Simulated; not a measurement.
# Rh9La3, PBE: a self-consistent calculation at fixed positions

Program: an electronic-structure code (development build), plane waves with its own PAW datasets. The cell matches entry 1539391 of the Crystallography Open Database, at 1.019 times its volume per atom.

## Input

Lengths are in Å, energies in eV and positions fractional. Keys for the starting density, mixing and convergence are left out.

```yaml
crystal:
  lattice:
    - [2.679461, 4.640961, 0.0]
    - [-2.679461, 4.640961, 0.0]
    - [-2.679461, 1.546984, 8.874519]
  atoms:
    - { symbol: Rh, position: [0.5831, 0.8338, 0.2487] }
    - { symbol: Rh, position: [0.5831, 0.3344, 0.2487] }
    - { symbol: Rh, position: [0.0825, 0.3344, 0.2487] }
    - { symbol: Rh, position: [0.4169, 0.1662, 0.7513] }
    - { symbol: Rh, position: [0.9175, 0.6656, 0.7513] }
    - { symbol: Rh, position: [0.4169, 0.6656, 0.7513] }
    - { symbol: La, position: [0.1414, 0.7172, 0.4242] }
    - { symbol: La, position: [0.8586, 0.2828, 0.5758] }
    - { symbol: Rh, position: [0.5, 0.0, 0.5] }
    - { symbol: Rh, position: [0.3336, 0.3328, 0.0008] }
    - { symbol: Rh, position: [0.6664, 0.6672, 0.9992] }
    - { symbol: La, position: [0.0, 0.0, 0.0] }
kpoints:
  mp_grid: { grid: [4, 4, 2], shift: [0.0, 0.0, 0.0] }
magnetization:
  spin_polarized: false
scf:
  occupations: { method: fermi_dirac }
  lower_state_search: "off"
hamiltonian:
  pseudopotentials: { kind: paw }
  xc: pbe
basis:
  ecutwfc: 420
```

## Result

- Free energy: -76382.3718 eV per cell, -6365.1977 eV per atom (its zero depends on the PAW datasets)
- Energy extrapolated to zero smearing: -76382.1554 eV per cell
- Valence electrons: 186
- k-points at the start of the run: 14
- Spin: not polarised

Electrons near each atom are the smooth valence density's integral over a sphere (radii in Å: Rh 1.40, La 1.40). The spheres may overlap, only waves up to 11 Å⁻¹ are summed, and the values aren't ionic charges.

| Atom | Electrons |
|---|---|
| Rh 1 | 16.33 |
| Rh 2 | 16.33 |
| Rh 3 | 16.33 |
| Rh 4 | 16.33 |
| Rh 5 | 16.33 |
| Rh 6 | 16.33 |
| La 7 | 8.35 |
| La 8 | 8.35 |
| Rh 9 | 16.33 |
| Rh 10 | 16.25 |
| Rh 11 | 16.25 |
| La 12 | 8.22 |

Long-wave Fourier components of the smooth valence density, as its integral over the cell times exp(-iG·r), in electrons:

| h k l | d, Å | Re | Im |
|---|---|---|---|
| 0 0 1 | 8.874 | 9.32 | 0.00 |
| 1 0 0 | 4.572 | -36.0 | 0.00 |
| 0 1 1 | 4.572 | -36.0 | 0.00 |
| 1 1 0 | 4.572 | -36.0 | 0.00 |
| 0 0 2 | 4.437 | -26.4 | 0.00 |
| 0 1 0 | 4.382 | -9.84 | 0.00 |
| 1 0 -1 | 4.382 | -9.85 | 0.00 |
| 1 1 1 | 4.382 | -9.85 | 0.00 |
| 0 1 2 | 3.807 | 7.65 | 0.00 |
| 1 0 1 | 3.807 | 7.66 | 0.00 |
| 1 1 -1 | 3.807 | 7.66 | 0.00 |
| 0 1 -1 | 3.499 | -0.98 | 0.00 |
| 1 0 -2 | 3.499 | -0.98 | 0.00 |
| 1 1 2 | 3.499 | -0.98 | 0.00 |

This state isn't known to be the ground state.
